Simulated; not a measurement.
# S8Y4Ca2Cu2, r2SCAN: a self-consistent calculation at fixed positions

Program: an electronic-structure code (development build), plane waves with its own PAW datasets. The cell is a known structure type with other elements put in, at an estimated volume. It was generated, and needn't be a real material.

## Input

Lengths are in Å, energies in eV and positions fractional. Keys for the starting density, mixing and convergence are left out.

```yaml
crystal:
  lattice:
    - [3.901276, 0.0, 0.0]
    - [1.950638, -6.594368, 0.0]
    - [0.0, 0.0, -13.507953]
  atoms:
    - { symbol: S, position: [0.26425, 0.4715, 0.38935] }
    - { symbol: S, position: [0.73575, 0.5285, 0.88935] }
    - { symbol: S, position: [0.73575, 0.5285, 0.61065] }
    - { symbol: S, position: [0.26425, 0.4715, 0.11065] }
    - { symbol: "Y", position: [0.36578, 0.26844, 0.93685] }
    - { symbol: "Y", position: [0.63422, 0.73156, 0.43685] }
    - { symbol: "Y", position: [0.63422, 0.73156, 0.06315] }
    - { symbol: "Y", position: [0.36578, 0.26844, 0.56315] }
    - { symbol: S, position: [0.0, 0.0, 0.0] }
    - { symbol: S, position: [0.0, 0.0, 0.5] }
    - { symbol: Ca, position: [0.11015, 0.7797, 0.75] }
    - { symbol: Ca, position: [0.88985, 0.2203, 0.25] }
    - { symbol: S, position: [0.43252, 0.13496, 0.75] }
    - { symbol: S, position: [0.56748, 0.86504, 0.25] }
    - { symbol: Cu, position: [0.83744, 0.32512, 0.75] }
    - { symbol: Cu, position: [0.16256, 0.67488, 0.25] }
kpoints:
  mp_grid: { grid: [5, 3, 2], shift: [0.5, 0.0, 0.0] }
magnetization:
  spin_polarized: false
scf:
  occupations: { method: methfessel_paxton, width: 0.0939 }
  lower_state_search: "off"
hamiltonian:
  pseudopotentials: { kind: paw }
  xc: r2scan
basis:
  ecutwfc: 500
```

## Result

- Free energy: -39621.6297 eV per cell, -2476.3519 eV per atom (its zero depends on the PAW datasets)
- Energy extrapolated to zero smearing: -39621.6301 eV per cell
- Valence electrons: 150
- k-points at the start of the run: 16
- Spin: not polarised

Electrons near each atom are the smooth valence density's integral over a sphere (radii in Å: S 1.32, Y 1.40, Ca 1.40, Cu 1.40). The spheres may overlap, only waves up to 11 Å⁻¹ are summed, and the values aren't ionic charges.

| Atom | Electrons |
|---|---|
| S 1 | 5.53 |
| S 2 | 5.53 |
| S 3 | 5.53 |
| S 4 | 5.53 |
| Y 5 | 8.93 |
| Y 6 | 8.93 |
| Y 7 | 8.93 |
| Y 8 | 8.93 |
| S 9 | 5.42 |
| S 10 | 5.42 |
| Ca 11 | 8.24 |
| Ca 12 | 8.24 |
| S 13 | 5.54 |
| S 14 | 5.54 |
| Cu 15 | 18.83 |
| Cu 16 | 18.83 |

Long-wave Fourier components of the smooth valence density, as its integral over the cell times exp(-iG·r), in electrons:

| h k l | d, Å | Re | Im |
|---|---|---|---|
| 0 0 2 | 6.754 | -23.2 | 0.00 |
| 0 1 0 | 6.594 | -20.4 | 0.00 |
| 0 1 1 | 5.926 | 33.8 | 0.00 |
| 0 1 -1 | 5.926 | -33.8 | 0.00 |
| 0 1 2 | 4.718 | 10.1 | 0.00 |
| 0 1 -2 | 4.718 | 10.1 | 0.00 |
| 1 0 0 | 3.741 | 8.59 | 0.00 |
| 1 1 0 | 3.741 | 8.59 | 0.00 |
| 0 1 3 | 3.719 | 0.87 | 0.00 |
| 0 1 -3 | 3.719 | -0.87 | 0.00 |
| 1 0 1 | 3.605 | -17.4 | 0.00 |
| 1 0 -1 | 3.605 | 17.4 | 0.00 |
| 1 1 1 | 3.605 | 17.4 | 0.00 |
| 1 1 -1 | 3.605 | -17.4 | 0.00 |

This state isn't known to be the ground state.
